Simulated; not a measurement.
# Pd4Yb2Si4, r2SCAN +U: a self-consistent calculation at fixed positions

Program: an electronic-structure code (development build), plane waves with its own PAW datasets. The cell matches entry 1539165 of the Crystallography Open Database, at 1.049 times its volume per atom.

## Input

Lengths are in Å, energies in eV and positions fractional. Keys for the starting density, mixing and convergence are left out.

```yaml
crystal:
  lattice:
    - [0.0, 4.15534045, 0.0]
    - [2.07767023, -2.07767023, 5.00571208]
    - [-4.15534045, 0.0, 10.01142416]
  atoms:
    - { symbol: Pd, position: [0.125, 0.25, 0.625] }
    - { symbol: Pd, position: [0.625, 0.25, 0.125] }
    - { symbol: Pd, position: [0.375, 0.75, 0.875] }
    - { symbol: Pd, position: [0.875, 0.75, 0.375] }
    - { symbol: Yb, position: [0.0, 0.0, 0.0] }
    - { symbol: Yb, position: [0.5, 0.0, 0.5] }
    - { symbol: Si, position: [0.1875, 0.375, 0.1875] }
    - { symbol: Si, position: [0.6875, 0.375, 0.6875] }
    - { symbol: Si, position: [0.3125, 0.625, 0.3125] }
    - { symbol: Si, position: [0.8125, 0.625, 0.8125] }
kpoints:
  mp_grid: { grid: [5, 5, 3], shift: [0.0, 0.0, 0.0] }
magnetization:
  spin_polarized: true
scf:
  occupations: { method: fermi_dirac }
hamiltonian:
  pseudopotentials: { kind: paw }
  xc: r2scan
  hubbard:
    projectors: all-electron-ortho-atomic
    sites:
      - { species: Pd, l: d, u_eff: 3.39 }
      - { species: Yb, l: f, u_eff: 3.91 }
basis:
  ecutwfc: 500
```

## Result

- Free energy: -58114.5472 eV per cell, -5811.4547 eV per atom (its zero depends on the PAW datasets)
- Energy extrapolated to zero smearing: -58114.4667 eV per cell
- Valence electrons: 136
- k-points at the start of the run: 38 (the crystal's symmetry wasn't imposed)
- Spin: collinear, with every site's spin moment under 0.01 μB

Electrons near each atom are the smooth valence density's integral over a sphere (radii in Å: Pd 1.40, Yb 1.40, Si 1.40). The spheres may overlap, only waves up to 11 Å⁻¹ are summed, and the values aren't ionic charges.

| Atom | Electrons |
|---|---|
| Pd 1 | 17.68 |
| Pd 2 | 17.68 |
| Pd 3 | 17.68 |
| Pd 4 | 17.68 |
| Yb 5 | 22.05 |
| Yb 6 | 22.05 |
| Si 7 | 3.62 |
| Si 8 | 3.62 |
| Si 9 | 3.62 |
| Si 10 | 3.62 |

Long-wave Fourier components of the smooth valence density, as its integral over the cell times exp(-iG·r), in electrons:

| h k l | d, Å | Re | Im |
|---|---|---|---|
| 0 1 2 | 5.006 | -20.2 | 0.00 |
| 0 1 0 | 3.838 | 32.1 | 0.00 |
| 0 0 2 | 3.838 | 32.1 | 0.00 |
| 1 -1 -1 | 3.838 | 32.1 | 0.00 |
| 1 0 1 | 3.838 | 32.1 | 0.00 |
| 1 -1 1 | 2.938 | -9.59 | 0.00 |
| 1 0 -1 | 2.938 | -9.59 | 0.00 |
| 0 2 2 | 2.602 | 31.8 | 0.00 |
| 1 -2 -3 | 2.602 | 31.8 | 0.00 |
| 0 1 4 | 2.602 | 31.8 | 0.00 |
| 1 1 3 | 2.602 | 31.8 | 0.00 |
| 1 -2 -1 | 2.534 | 69.6 | 0.00 |
| 1 0 3 | 2.534 | 69.7 | 0.00 |
| 1 1 1 | 2.534 | 69.6 | 0.00 |

This state isn't known to be the ground state.
